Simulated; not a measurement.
# Be4Li4P4, a composed functional: a self-consistent calculation at fixed positions

Program: an electronic-structure code (development build), plane waves with its own PAW datasets. The cell is strained, with displaced atoms. It was generated, and needn't be a real material.

## Input

Lengths are in Å, energies in eV and positions fractional. Keys for the starting density, mixing and convergence are left out.

```yaml
crystal:
  lattice:
    - [7.142552, -0.008929, -0.054589]
    - [-0.004464, 3.594716, 0.052309]
    - [-0.045519, 0.087235, 5.829361]
  atoms:
    - { symbol: Be, position: [0.015219, 0.974092, 0.985123] }
    - { symbol: Be, position: [0.503402, 0.011814, 0.965247] }
    - { symbol: Be, position: [0.258144, 0.49465, 0.003305] }
    - { symbol: Be, position: [0.780744, 0.56426, 0.016677] }
    - { symbol: Li, position: [0.270219, 0.003898, 0.657342] }
    - { symbol: Li, position: [0.732866, 0.928021, 0.655251] }
    - { symbol: Li, position: [0.020637, 0.519522, 0.329538] }
    - { symbol: Li, position: [0.528472, 0.481894, 0.344854] }
    - { symbol: P, position: [0.25679, 0.981657, 0.184742] }
    - { symbol: P, position: [0.750147, 0.995405, 0.220251] }
    - { symbol: P, position: [0.985517, 0.566093, 0.799099] }
    - { symbol: P, position: [0.508125, 0.536213, 0.812918] }
kpoints:
  mp_grid: { grid: [3, 5, 3], shift: [0.5, 0.0, 0.0] }
magnetization:
  spin_polarized: false
scf:
  occupations: { method: gaussian, width: 0.0146 }
  lower_state_search: "off"
hamiltonian:
  pseudopotentials: { kind: paw }
  xc: { exchange: { b88: 0.9, rpw86: 0.1 }, correlation: lyp }
basis:
  ecutwfc: 420
```

## Result

- Free energy: -4240.8169 eV per cell, -353.4014 eV per atom (its zero depends on the PAW datasets)
- Energy extrapolated to zero smearing: -4240.8169 eV per cell
- Valence electrons: 40
- k-points at the start of the run: 23
- Spin: not polarised

Electrons near each atom are the smooth valence density's integral over a sphere (radii in Å: Be 1.31, Li 1.40, P 1.39). The spheres may overlap, only waves up to 11 Å⁻¹ are summed, and the values aren't ionic charges.

| Atom | Electrons |
|---|---|
| Be 1 | 2.69 |
| Be 2 | 2.66 |
| Be 3 | 2.55 |
| Be 4 | 2.69 |
| Li 5 | 2.74 |
| Li 6 | 3.02 |
| Li 7 | 2.79 |
| Li 8 | 2.78 |
| P 9 | 5.01 |
| P 10 | 4.87 |
| P 11 | 5.07 |
| P 12 | 5.08 |

Long-wave Fourier components of the smooth valence density, as the integral over the cell of the density times exp(-iG·r), in electrons:

| h k l | d, Å | Re | Im |
|---|---|---|---|
| 1 0 0 | 7.142 | -0.55 | 0.65 |
| 0 0 1 | 5.827 | 5.37 | 0.04 |
| 1 0 -1 | 4.549 | 0.37 | -0.30 |
| 1 0 1 | 4.481 | 0.32 | -1.34 |
| 0 1 0 | 3.594 | 0.17 | 3.46 |
| 2 0 0 | 3.571 | -0.05 | -0.49 |
| 1 -1 0 | 3.213 | 0.56 | -1.57 |
| 1 1 0 | 3.207 | -1.54 | 0.44 |
| 0 1 1 | 3.100 | -1.77 | -0.67 |
| 2 0 -1 | 3.066 | 1.44 | -0.97 |
| 2 0 1 | 3.024 | -0.61 | 2.42 |
| 0 1 -1 | 3.019 | 1.39 | 1.21 |
| 0 0 2 | 2.913 | -6.44 | 0.42 |
| 1 -1 -1 | 2.854 | -0.39 | -1.15 |

This state isn't known to be the ground state.
